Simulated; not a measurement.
# Al5Zr2, r2SCAN: a self-consistent calculation at fixed positions

Program: an electronic-structure code (development build), plane waves with its own PAW datasets. The cell is a crystal's, with a point defect. It was generated, and needn't be a real material.

## Input

Lengths are in Å, energies in eV and positions fractional. Keys for the starting density, mixing and convergence are left out.

```yaml
crystal:
  lattice:
    - [0.070438, 3.918335, 0.193785]
    - [4.000528, 0.070438, -0.011018]
    - [2.059289, 1.575666, -8.659917]
  atoms:
    - { symbol: Al, position: [0.535693, 0.039415, 0.998496] }
    - { symbol: Al, position: [0.96942, 0.475659, 0.022404] }
    - { symbol: Al, position: [0.699607, 0.226936, 0.519633] }
    - { symbol: Al, position: [0.385967, 0.395981, 0.243296] }
    - { symbol: Al, position: [0.596333, 0.595401, 0.754503] }
    - { symbol: Zr, position: [0.10837, 0.134404, 0.746297] }
    - { symbol: Zr, position: [0.82532, 0.932075, 0.249697] }
kpoints:
  mp_grid: { grid: [5, 5, 2], shift: [0.0, 0.5, 0.0] }
magnetization:
  spin_polarized: false
scf:
  occupations: { method: gaussian, width: 0.166 }
  lower_state_search: "off"
hamiltonian:
  pseudopotentials: { kind: paw }
  xc: r2scan
basis:
  ecutwfc: 500
```

## Result

- Free energy: -11091.8682 eV per cell, -1584.5526 eV per atom (its zero depends on the PAW datasets)
- Energy extrapolated to zero smearing: -11091.8357 eV per cell
- Valence electrons: 39
- k-points at the start of the run: 26
- Spin: not polarised

Electrons near each atom are the smooth valence density's integral over a sphere (radii in Å: Al 1.40, Zr 1.40). The spheres may overlap, only waves up to 11 Å⁻¹ are summed, and the values aren't ionic charges.

| Atom | Electrons |
|---|---|
| Al 1 | 2.31 |
| Al 2 | 2.28 |
| Al 3 | 2.03 |
| Al 4 | 2.30 |
| Al 5 | 2.24 |
| Zr 6 | 10.15 |
| Zr 7 | 10.24 |

Long-wave Fourier components of the smooth valence density, as its integral over the cell times exp(-iG·r), in electrons:

| h k l | d, Å | Re | Im |
|---|---|---|---|
| 0 0 1 | 8.720 | 2.44 | -0.03 |
| 0 0 2 | 4.360 | -15.5 | -1.26 |
| 0 1 1 | 3.904 | 7.32 | -1.04 |
| 0 1 0 | 3.890 | 10.4 | -4.28 |
| 1 0 0 | 3.890 | 7.25 | 3.45 |
| 1 0 1 | 3.732 | 10.0 | 1.83 |
| 1 0 -1 | 3.397 | -9.16 | -2.14 |
| 0 1 2 | 3.307 | -9.45 | 1.27 |
| 0 1 -1 | 3.282 | -6.93 | 2.03 |
| 1 0 2 | 3.104 | -6.61 | -1.23 |
| 0 0 3 | 2.907 | 0.53 | 0.02 |
| 1 1 1 | 2.845 | 10.5 | 0.16 |
| 1 1 0 | 2.758 | 0.47 | 0.23 |
| 1 -1 0 | 2.744 | 8.71 | 4.03 |

This state isn't known to be the ground state.
